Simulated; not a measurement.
# AuClBr, r2SCAN: a self-consistent calculation at fixed positions

Program: an electronic-structure code (development build), plane waves with its own PAW datasets. The system is an isolated atom, molecule or cluster in a periodic box.

## Input

Lengths are in Å, energies in eV and positions fractional. Keys for the starting density, mixing and convergence are left out.

```yaml
crystal:
  lattice:
    - [14.994443, 0.0, 0.0]
    - [0.0, 14.994443, 0.0]
    - [0.0, 0.0, 14.994443]
  atoms:
    - { symbol: Au, position: [0.5, 0.5, 0.5] }
    - { symbol: Cl, position: [0.632937078, 0.5, 0.592222508] }
    - { symbol: Br, position: [0.361022665, 0.5, 0.596412819] }
kpoints:
  mp_grid: { grid: [1, 1, 1], shift: [0.0, 0.0, 0.0] }
magnetization:
  spin_polarized: false
scf:
  occupations: { method: fermi_dirac }
  lower_state_search: "off"
hamiltonian:
  pseudopotentials: { kind: paw }
  xc: r2scan
total_charge: -1
basis:
  ecutwfc: 500
```

## Result

- Free energy: -17043.2296 eV per cell, -5681.0765 eV per atom (its zero depends on the PAW datasets)
- Energy extrapolated to zero smearing: -17043.2295 eV per cell
- Valence electrons: 34
- k-points at the start of the run: 1
- Spin: not polarised

Electrons near each atom are the smooth valence density's integral over a sphere (radii in Å: Au 1.40, Cl 1.28, Br 1.40). The spheres may overlap, only waves up to 11 Å⁻¹ are summed, and the values aren't ionic charges.

| Atom | Electrons |
|---|---|
| Au 1 | 17.72 |
| Cl 2 | 6.18 |
| Br 3 | 6.07 |

Long-wave Fourier components of the smooth valence density, as its integral over the cell times exp(-iG·r), in electrons:

| h k l | d, Å | Re | Im |
|---|---|---|---|
| 0 0 1 | 14.994 | -30.6 | 8.04 |
| 0 1 0 | 14.994 | -33.0 | 0.00 |
| 1 0 0 | 14.994 | -28.0 | -0.14 |
| 0 1 1 | 10.603 | 29.7 | -7.74 |
| 0 1 -1 | 10.603 | 29.7 | 7.74 |
| 1 0 1 | 10.603 | 25.9 | -5.08 |
| 1 0 -1 | 10.603 | 25.6 | 5.09 |
| 1 1 0 | 10.603 | 27.3 | 0.09 |
| 1 -1 0 | 10.603 | 27.3 | 0.09 |
| 1 1 1 | 8.657 | -25.2 | 4.93 |
| 1 1 -1 | 8.657 | -25.0 | -4.86 |
| 1 -1 1 | 8.657 | -25.2 | 4.93 |
| 1 -1 -1 | 8.657 | -25.0 | -4.86 |
| 0 0 2 | 7.497 | 22.3 | -12.0 |

This state isn't known to be the ground state.
